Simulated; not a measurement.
# O3Sr2Cu, r2SCAN +U: a self-consistent calculation at fixed positions

Program: an electronic-structure code (development build), plane waves with its own PAW datasets. The cell is a known structure type with other elements put in, then strained and with its atoms displaced. It was generated, and needn't be a real material.

## Input

Lengths are in Å, energies in eV and positions fractional. Keys for the starting density, mixing and convergence are left out.

```yaml
crystal:
  lattice:
    - [-0.000247, -0.016326, 3.570966]
    - [-0.006988, -4.008308, 0.018249]
    - [6.523921, 2.023663, -1.795056]
  atoms:
    - { symbol: O, position: [0.997356, 0.024968, 0.025354] }
    - { symbol: Sr, position: [0.334125, 0.835029, 0.686081] }
    - { symbol: Sr, position: [0.721913, 0.144916, 0.309457] }
    - { symbol: Cu, position: [0.984744, 0.534815, 0.028765] }
    - { symbol: O, position: [0.123165, 0.640414, 0.294117] }
    - { symbol: O, position: [0.857081, 0.341234, 0.699633] }
kpoints:
  mp_grid: { grid: [5, 5, 3], shift: [0.5, 0.5, 0.0] }
magnetization:
  spin_polarized: false
scf:
  occupations: { method: methfessel_paxton, width: 0.0386 }
  lower_state_search: "off"
hamiltonian:
  pseudopotentials: { kind: paw }
  xc: r2scan
  hubbard:
    projectors: all-electron-ortho-atomic
    sites: [{ species: Cu, l: d, u: 3.44, j: 0.46 }]
basis:
  ecutwfc: 500
```

## Result

- Free energy: -15451.4717 eV per cell, -2575.2453 eV per atom (its zero depends on the PAW datasets)
- Energy extrapolated to zero smearing: -15451.4717 eV per cell
- Valence electrons: 57
- k-points at the start of the run: 38
- Spin: not polarised

Electrons near each atom are the smooth valence density's integral over a sphere (radii in Å: O 0.95, Sr 1.40, Cu 1.40). The spheres may overlap, only waves up to 11 Å⁻¹ are summed, and the values aren't ionic charges.

| Atom | Electrons |
|---|---|
| O 1 | 5.65 |
| Sr 2 | 8.03 |
| Sr 3 | 8.14 |
| Cu 4 | 19.27 |
| O 5 | 5.75 |
| O 6 | 5.61 |

Eigenvalues of the Hubbard occupation matrices (for one spin):

- Cu 4 3d: 0.78 0.96 0.99 1.00 1.00

Long-wave Fourier components of the smooth valence density, as its integral over the cell times exp(-iG·r), in electrons:

| h k l | d, Å | Re | Im |
|---|---|---|---|
| 0 0 1 | 6.520 | 13.7 | -4.25 |
| 0 1 -1 | 3.835 | -10.3 | 0.76 |
| 0 1 0 | 3.828 | -9.77 | 2.65 |
| 1 0 -1 | 3.444 | 16.8 | 6.74 |
| 1 0 0 | 3.444 | 23.1 | 2.66 |
| 0 0 2 | 3.260 | 3.19 | -7.32 |
| 0 1 -2 | 2.952 | -10.2 | -1.48 |
| 0 1 1 | 2.942 | -9.26 | 4.17 |
| 1 0 -2 | 2.759 | 15.6 | 5.83 |
| 1 0 1 | 2.759 | 18.6 | -3.78 |
| 1 1 -1 | 2.678 | -25.7 | -0.56 |
| 1 -1 0 | 2.654 | -24.7 | -1.75 |
| 1 1 -2 | 2.480 | -4.81 | -2.36 |
| 1 1 0 | 2.475 | -3.41 | 0.83 |

This state isn't known to be the ground state.
